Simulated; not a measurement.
# Cd2Se4S10, a composed functional: a self-consistent calculation at fixed positions

Program: an electronic-structure code (development build), plane waves with its own PAW datasets. The cell is a known structure type with other elements put in, at an estimated volume. It was generated, and needn't be a real material.

## Input

Lengths are in Å, energies in eV and positions fractional. Keys for the starting density, mixing and convergence are left out.

```yaml
crystal:
  lattice:
    - [4.71935, 6.657319, 0.0]
    - [4.71935, -6.657319, 0.0]
    - [3.474122, 0.0, -6.170609]
  atoms:
    - { symbol: Cd, position: [0.58867, 0.41133, 0.75] }
    - { symbol: Cd, position: [0.41133, 0.58867, 0.25] }
    - { symbol: Se, position: [0.28494, 0.00388, 0.38141] }
    - { symbol: Se, position: [0.99612, 0.71506, 0.11859] }
    - { symbol: Se, position: [0.71506, 0.99612, 0.61859] }
    - { symbol: Se, position: [0.00388, 0.28494, 0.88141] }
    - { symbol: S, position: [0.4752, 0.9204, 0.2771] }
    - { symbol: S, position: [0.0796, 0.5248, 0.2229] }
    - { symbol: S, position: [0.5248, 0.0796, 0.7229] }
    - { symbol: S, position: [0.9204, 0.4752, 0.7771] }
    - { symbol: S, position: [0.4043, 0.2749, 0.1825] }
    - { symbol: S, position: [0.7251, 0.5957, 0.3175] }
    - { symbol: S, position: [0.5957, 0.7251, 0.8175] }
    - { symbol: S, position: [0.2749, 0.4043, 0.6825] }
    - { symbol: S, position: [0.0865, 0.9135, 0.25] }
    - { symbol: S, position: [0.9135, 0.0865, 0.75] }
kpoints:
  mp_grid: { grid: [3, 3, 3], shift: [0.5, 0.5, 0.0] }
magnetization:
  spin_polarized: false
scf:
  occupations: { method: fermi_dirac }
  lower_state_search: "off"
hamiltonian:
  pseudopotentials: { kind: paw }
  xc:
    exchange: { pbe: { weight: 1.0, kappa: 0.509, mu: 0.1577 } }
    correlation: lda
basis:
  ecutwfc: 420
```

## Result

- Free energy: -47425.9177 eV per cell, -2964.1199 eV per atom (its zero depends on the PAW datasets)
- Energy extrapolated to zero smearing: -47425.9157 eV per cell
- Valence electrons: 164
- k-points at the start of the run: 10
- Spin: not polarised

Electrons near each atom are the smooth valence density's integral over a sphere (radii in Å: Cd 1.40, Se 1.40, S 1.32). The spheres may overlap, only waves up to 11 Å⁻¹ are summed, and the values aren't ionic charges.

| Atom | Electrons |
|---|---|
| Cd 1 | 18.64 |
| Cd 2 | 18.64 |
| Se 3 | 15.97 |
| Se 4 | 15.97 |
| Se 5 | 15.97 |
| Se 6 | 15.97 |
| S 7 | 5.68 |
| S 8 | 5.68 |
| S 9 | 5.68 |
| S 10 | 5.68 |
| S 11 | 5.66 |
| S 12 | 5.66 |
| S 13 | 5.66 |
| S 14 | 5.66 |
| S 15 | 5.68 |
| S 16 | 5.68 |

Long-wave Fourier components of the smooth valence density, as its integral over the cell times exp(-iG·r), in electrons:

| h k l | d, Å | Re | Im |
|---|---|---|---|
| 0 1 0 | 6.997 | -10.6 | 0.00 |
| 1 0 0 | 6.997 | -10.6 | 0.00 |
| 1 -1 0 | 6.657 | 4.14 | 0.00 |
| 0 1 1 | 6.046 | 18.7 | 0.00 |
| 1 0 1 | 6.046 | -18.7 | 0.00 |
| 1 -1 1 | 4.526 | -18.2 | 0.00 |
| 1 -1 -1 | 4.526 | 18.2 | 0.00 |
| 1 1 0 | 4.112 | 8.12 | 0.00 |
| 1 -2 0 | 3.906 | -24.1 | 0.00 |
| 2 -1 0 | 3.906 | -24.1 | 0.00 |
| 0 1 -1 | 3.892 | -60.0 | 0.00 |
| 1 0 -1 | 3.892 | 60.0 | 0.00 |
| 0 2 1 | 3.799 | -66.6 | 0.00 |
| 2 0 1 | 3.799 | 66.6 | 0.00 |

This state isn't known to be the ground state.
